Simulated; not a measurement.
# Mg2Sb2Yb, r2SCAN: a self-consistent calculation at fixed positions

Program: an electronic-structure code (development build), plane waves with its own PAW datasets. The cell is a known structure type with other elements put in, then strained and with its atoms displaced. It was generated, and needn't be a real material.

## Input

Lengths are in Å, energies in eV and positions fractional. Keys for the starting density, mixing and convergence are left out.

```yaml
crystal:
  lattice:
    - [2.215576, 3.881504, -0.050366]
    - [-2.386164, 3.979992, 0.159593]
    - [-0.356535, 0.107087, 7.423511]
  atoms:
    - { symbol: Mg, position: [0.323063, 0.360614, 0.597239] }
    - { symbol: Mg, position: [0.685587, 0.673645, 0.376962] }
    - { symbol: Sb, position: [0.334054, 0.372622, 0.274325] }
    - { symbol: Sb, position: [0.654379, 0.690609, 0.716161] }
    - { symbol: Yb, position: [0.012605, 0.965837, 0.008768] }
kpoints:
  mp_grid: { grid: [5, 5, 3], shift: [0.5, 0.0, 0.5] }
magnetization:
  spin_polarized: false
scf:
  occupations: { method: fermi_dirac }
  lower_state_search: standard
hamiltonian:
  pseudopotentials: { kind: paw }
  xc: r2scan
basis:
  ecutwfc: 500
```

## Result

- Free energy: -30659.6474 eV per cell, -6131.9295 eV per atom (its zero depends on the PAW datasets)
- Energy extrapolated to zero smearing: -30659.6229 eV per cell
- Valence electrons: 74
- k-points at the start of the run: 38
- Spin: not polarised

Electrons near each atom are the smooth valence density's integral over a sphere (radii in Å: Mg 1.40, Sb 1.40, Yb 1.40). The spheres may overlap, only waves up to 11 Å⁻¹ are summed, and the values aren't ionic charges.

| Atom | Electrons |
|---|---|
| Mg 1 | 9.20 |
| Mg 2 | 9.17 |
| Sb 3 | 13.49 |
| Sb 4 | 13.38 |
| Yb 5 | 21.96 |

Long-wave Fourier components of the smooth valence density, as its integral over the cell times exp(-iG·r), in electrons:

| h k l | d, Å | Re | Im |
|---|---|---|---|
| 0 0 1 | 7.398 | 2.99 | -2.48 |
| 0 1 0 | 4.032 | -2.03 | 7.38 |
| 1 1 0 | 3.927 | 1.38 | 5.15 |
| 1 0 0 | 3.890 | 0.51 | -1.74 |
| 0 0 2 | 3.699 | 1.48 | -2.74 |
| 0 1 1 | 3.689 | 17.7 | 5.11 |
| 1 0 -1 | 3.540 | 33.0 | 0.11 |
| 1 1 1 | 3.506 | 35.1 | -1.04 |
| 1 1 -1 | 3.433 | 15.3 | 3.44 |
| 0 1 -1 | 3.407 | 33.3 | 0.82 |
| 1 0 1 | 3.353 | 16.4 | -2.57 |
| 0 1 2 | 2.864 | 16.9 | -0.95 |
| 1 0 -2 | 2.773 | 29.9 | -1.64 |
| 1 1 2 | 2.727 | 26.6 | 0.50 |

This state isn't known to be the ground state.
